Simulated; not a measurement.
# Ni4Sc2, BLYP: a self-consistent calculation at fixed positions

Program: an electronic-structure code (development build), plane waves with its own PAW datasets. The cell is a known structure type with other elements put in, then strained and with its atoms displaced. It was generated, and needn't be a real material.

## Input

Lengths are in Å, energies in eV and positions fractional. Keys for the starting density, mixing and convergence are left out.

```yaml
crystal:
  lattice:
    - [0.06941, 3.44257, 3.571724]
    - [3.451825, 0.100718, 3.540415]
    - [3.426157, 3.385593, 0.126387]
  atoms:
    - { symbol: Ni, position: [0.572013, 0.670578, 0.609426] }
    - { symbol: Ni, position: [0.189516, 0.687438, 0.529493] }
    - { symbol: Ni, position: [0.640222, 0.69771, 0.119705] }
    - { symbol: Ni, position: [0.599996, 0.17566, 0.607617] }
    - { symbol: Sc, position: [0.008209, 0.927861, 0.975993] }
    - { symbol: Sc, position: [0.250237, 0.202139, 0.271581] }
kpoints:
  mp_grid: { grid: [5, 5, 5], shift: [0.5, 0.0, 0.5] }
magnetization:
  spin_polarized: false
scf:
  occupations: { method: fermi_dirac }
  lower_state_search: "off"
hamiltonian:
  pseudopotentials: { kind: paw }
  xc: blyp
basis:
  ecutwfc: 420
```

## Result

- Free energy: -27676.6575 eV per cell, -4612.7763 eV per atom (its zero depends on the PAW datasets)
- Energy extrapolated to zero smearing: -27676.5962 eV per cell
- Valence electrons: 94
- k-points at the start of the run: 63
- Spin: not polarised

Electrons near each atom are the smooth valence density's integral over a sphere (radii in Å: Ni 1.38, Sc 1.40). The spheres may overlap, only waves up to 11 Å⁻¹ are summed, and the values aren't ionic charges.

| Atom | Electrons |
|---|---|
| Ni 1 | 18.36 |
| Ni 2 | 18.53 |
| Ni 3 | 18.40 |
| Ni 4 | 17.99 |
| Sc 5 | 10.01 |
| Sc 6 | 10.02 |

Long-wave Fourier components of the smooth valence density, as the integral over the cell of the density times exp(-iG·r), in electrons:

| h k l | d, Å | Re | Im |
|---|---|---|---|
| 1 1 1 | 4.061 | -24.4 | 1.47 |
| 1 0 0 | 3.954 | -22.3 | 5.03 |
| 0 1 0 | 3.905 | -1.81 | 24.2 |
| 0 0 1 | 3.869 | -20.8 | 5.08 |
| 1 1 0 | 3.489 | 5.52 | -1.71 |
| 0 1 1 | 3.403 | 8.02 | 1.81 |
| 1 0 1 | 3.361 | 7.94 | 3.17 |
| 2 1 1 | 2.478 | 11.1 | -1.11 |
| 1 2 1 | 2.470 | 0.95 | -3.89 |
| 1 1 2 | 2.406 | 9.82 | 11.6 |
| 1 0 -1 | 2.404 | 15.4 | 14.8 |
| 1 -1 0 | 2.377 | 7.56 | 1.82 |
| 0 1 -1 | 2.367 | 5.53 | -0.22 |
| 2 2 1 | 2.138 | 20.5 | -16.1 |

This state isn't known to be the ground state. Spin polarisation was switched off, and a magnetic state may lie much lower.
